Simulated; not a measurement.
# TbHg2, a composed functional: a self-consistent calculation at fixed positions

Program: an electronic-structure code (development build), plane waves with its own PAW datasets. The cell is a known structure type with other elements put in, at an estimated volume. It was generated, and needn't be a real material.

## Input

Lengths are in Å, energies in eV and positions fractional. Keys for the starting density, mixing and convergence are left out.

```yaml
crystal:
  lattice:
    - [2.43281894, 4.21376186, 0.0]
    - [-2.43281894, 4.21376186, 0.0]
    - [0.0, 0.0, 3.50907743]
  atoms:
    - { symbol: Tb, position: [0.0, 0.0, 0.0], spin: 6.0 }
    - { symbol: Hg, position: [0.3333, 0.3334, 0.5] }
    - { symbol: Hg, position: [0.6666, 0.6667, 0.5] }
kpoints:
  mp_grid: { grid: [3, 3, 3], shift: [0, 0, 0] }
magnetization:
  spin_polarized: true
scf:
  occupations: { method: fermi_dirac }
hamiltonian:
  pseudopotentials: { kind: paw }
  xc: { preset: r2scan0, exx: 0.119 }
basis:
  ecutwfc: 500
```

## Result

The hybrid ran on the mesh above. Its free energy and density were then corrected to a 4×4×5 mesh, by adding the change that an r2SCAN run showed between the two meshes.

- Free energy: -37610.1763 eV per cell, -12536.7254 eV per atom (its zero depends on the PAW datasets)
- Valence electrons: 59
- Spin: collinear
- Total spin moment of the cell: about 6.2 μB

Electrons near each atom are the smooth valence density's integral over a sphere (radii in Å: Tb 1.40, Hg 1.40). The spheres may overlap, only waves up to 11 Å⁻¹ are summed, and the values aren't ionic charges. The spin moments are the program's own, from other spheres that don't overlap.

| Atom | Electrons | Spin moment, μB |
|---|---|---|
| Tb 1 | 16.58 | 6.21 |
| Hg 2 | 18.74 | -0.01 |
| Hg 3 | 18.74 | -0.01 |

Long-wave Fourier components of the smooth valence density, as its integral over the cell times exp(-iG·r), in electrons:

| h k l | d, Å | Re | Im |
|---|---|---|---|
| 0 1 0 | 4.214 | -1.45 | 0.00 |
| 1 0 0 | 4.214 | -1.45 | 0.00 |
| 1 1 0 | 4.214 | -1.44 | 0.00 |
| 0 0 1 | 3.509 | -15.4 | 0.00 |
| 0 1 1 | 2.696 | 21.8 | 0.00 |
| 0 1 -1 | 2.696 | 21.8 | 0.00 |
| 1 0 1 | 2.696 | 21.8 | 0.00 |
| 1 0 -1 | 2.696 | 21.8 | 0.00 |
| 1 1 1 | 2.696 | 21.8 | 0.00 |
| 1 1 -1 | 2.696 | 21.8 | 0.00 |
| 1 -1 0 | 2.433 | 29.7 | 0.01 |
| 1 2 0 | 2.433 | 29.7 | -0.01 |
| 2 1 0 | 2.433 | 29.7 | 0.01 |
| 0 2 0 | 2.107 | -0.18 | 0.01 |

This state isn't known to be the ground state. A hybrid can settle in a wrong state on a partly filled d or f shell, so these values are doubtful.
